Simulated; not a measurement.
# F6MoNa, BLYP: a self-consistent calculation at fixed positions

Program: an electronic-structure code (development build), plane waves with its own PAW datasets. The cell is strained, with displaced atoms. It was generated, and needn't be a real material.

## Input

Lengths are in Å, energies in eV and positions fractional. Keys for the starting density, mixing and convergence are left out.

```yaml
crystal:
  lattice:
    - [-0.124973, 4.084157, 4.145001]
    - [4.145107, -0.045862, 4.06589]
    - [4.08948, 3.949419, 0.009765]
  atoms:
    - { symbol: F, position: [0.804604, 0.228579, 0.22283] }
    - { symbol: F, position: [0.157299, 0.751691, 0.299893] }
    - { symbol: F, position: [0.200743, 0.773637, 0.81396] }
    - { symbol: F, position: [0.788805, 0.249922, 0.807001] }
    - { symbol: F, position: [0.249985, 0.168795, 0.776666] }
    - { symbol: F, position: [0.805313, 0.753578, 0.229745] }
    - { symbol: Mo, position: [0.98607, 0.983088, 0.996703] }
    - { symbol: Na, position: [0.53228, 0.471814, 0.500883] }
kpoints:
  mp_grid: { grid: [4, 4, 4], shift: [0.5, 0.5, 0.5] }
magnetization:
  spin_polarized: false
scf:
  occupations: { method: fermi_dirac }
  lower_state_search: "off"
hamiltonian:
  pseudopotentials: { kind: paw }
  xc: blyp
basis:
  ecutwfc: 420
```

## Result

- Free energy: -11324.6781 eV per cell, -1415.5848 eV per atom (its zero depends on the PAW datasets)
- Energy extrapolated to zero smearing: -11324.5762 eV per cell
- Valence electrons: 65
- k-points at the start of the run: 32
- Spin: not polarised

Electrons near each atom are the smooth valence density's integral over a sphere (radii in Å: F 0.96, Mo 1.40, Na 1.40). The spheres may overlap, only waves up to 11 Å⁻¹ are summed, and the values aren't ionic charges.

| Atom | Electrons |
|---|---|
| F 1 | 6.74 |
| F 2 | 6.74 |
| F 3 | 6.92 |
| F 4 | 6.95 |
| F 5 | 6.77 |
| F 6 | 6.90 |
| Mo 7 | 15.78 |
| Na 8 | 8.32 |

Long-wave Fourier components of the smooth valence density, as the integral over the cell of the density times exp(-iG·r), in electrons:

| h k l | d, Å | Re | Im |
|---|---|---|---|
| 1 0 0 | 4.871 | 14.3 | 2.79 |
| 0 1 0 | 4.747 | 7.88 | 0.48 |
| 1 1 1 | 4.679 | 12.5 | 1.10 |
| 0 0 1 | 4.661 | 8.24 | -0.51 |
| 0 1 1 | 4.176 | 29.3 | 2.44 |
| 1 1 0 | 4.099 | 28.8 | 2.41 |
| 1 0 1 | 4.036 | 29.8 | -2.69 |
| 1 -1 0 | 2.968 | 4.02 | -8.65 |
| 1 0 -1 | 2.949 | 3.57 | 4.78 |
| 2 1 1 | 2.907 | 6.93 | 0.16 |
| 1 2 1 | 2.902 | 3.94 | 0.42 |
| 0 1 -1 | 2.846 | 4.54 | -3.10 |
| 1 1 2 | 2.841 | 5.99 | 8.90 |
| 1 -1 -1 | 2.554 | -2.31 | 2.88 |

This state isn't known to be the ground state.
